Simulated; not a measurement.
# Ga2Ca2N2F, r2SCAN: a self-consistent calculation at fixed positions

Program: an electronic-structure code (development build), plane waves with its own PAW datasets. The cell is a crystal's, with a point defect. It was generated, and needn't be a real material.

## Input

Lengths are in Å, energies in eV and positions fractional. Keys for the starting density, mixing and convergence are left out.

```yaml
crystal:
  lattice:
    - [3.740376, 0.016221, -0.122863]
    - [0.016221, 3.707516, 0.039771]
    - [-0.260113, 0.084198, 7.995249]
  atoms:
    - { symbol: Ga, position: [0.993245, 0.478176, 0.110924] }
    - { symbol: Ga, position: [0.535198, 0.972851, 0.917288] }
    - { symbol: Ca, position: [0.060709, 0.496874, 0.657493] }
    - { symbol: Ca, position: [0.526308, 0.986504, 0.354697] }
    - { symbol: "N", position: [0.995148, 0.473283, 0.342675] }
    - { symbol: "N", position: [0.500779, 0.94087, 0.687035] }
    - { symbol: F, position: [0.574712, 0.524171, 0.975803] }
kpoints:
  mp_grid: { grid: [5, 5, 3], shift: [0.5, 0.5, 0.0] }
magnetization:
  spin_polarized: true
scf:
  occupations: { method: fermi_dirac }
hamiltonian:
  pseudopotentials: { kind: paw }
  xc: r2scan
total_charge: 2
basis:
  ecutwfc: 500
```

## Result

- Free energy: -12821.3226 eV per cell, -1831.6175 eV per atom (its zero depends on the PAW datasets)
- Energy extrapolated to zero smearing: -12821.2670 eV per cell
- Valence electrons: 61
- k-points at the start of the run: 38
- Spin: collinear
- Total spin moment of the cell: about 0.9 μB

Electrons near each atom are the smooth valence density's integral over a sphere (radii in Å: Ga 1.40, Ca 1.40, N 1.02, F 0.96). The spheres may overlap, only waves up to 11 Å⁻¹ are summed, and the values aren't ionic charges. The spin moments are the program's own, from other spheres that don't overlap.

| Atom | Electrons | Spin moment, μB |
|---|---|---|
| Ga 1 | 12.36 | 0.00 |
| Ga 2 | 12.84 | 0.00 |
| Ca 3 | 8.33 | 0.01 |
| Ca 4 | 8.29 | 0.00 |
| N 5 | 4.65 | 0.18 |
| N 6 | 4.66 | 0.40 |
| F 7 | 6.86 | 0.02 |

Long-wave Fourier components of the smooth valence density, as its integral over the cell times exp(-iG·r), in electrons:

| h k l | d, Å | Re | Im |
|---|---|---|---|
| 0 0 1 | 7.981 | 11.5 | 0.05 |
| 0 0 2 | 3.990 | 3.53 | 1.77 |
| 1 0 0 | 3.734 | -5.33 | 3.98 |
| 0 1 0 | 3.707 | -5.97 | 2.40 |
| 1 0 -1 | 3.471 | -7.49 | 14.0 |
| 0 1 1 | 3.390 | -7.31 | 7.15 |
| 0 1 -1 | 3.334 | -1.13 | -5.56 |
| 1 0 1 | 3.300 | -4.14 | -3.39 |
| 1 0 -2 | 2.820 | -2.09 | 25.4 |
| 0 1 2 | 2.746 | -3.95 | 19.5 |
| 0 1 -2 | 2.687 | -0.22 | -18.2 |
| 0 0 3 | 2.660 | 16.1 | 0.49 |
| 1 1 0 | 2.644 | -28.0 | -3.58 |
| 1 0 2 | 2.642 | -11.2 | -17.3 |

This state isn't known to be the ground state.
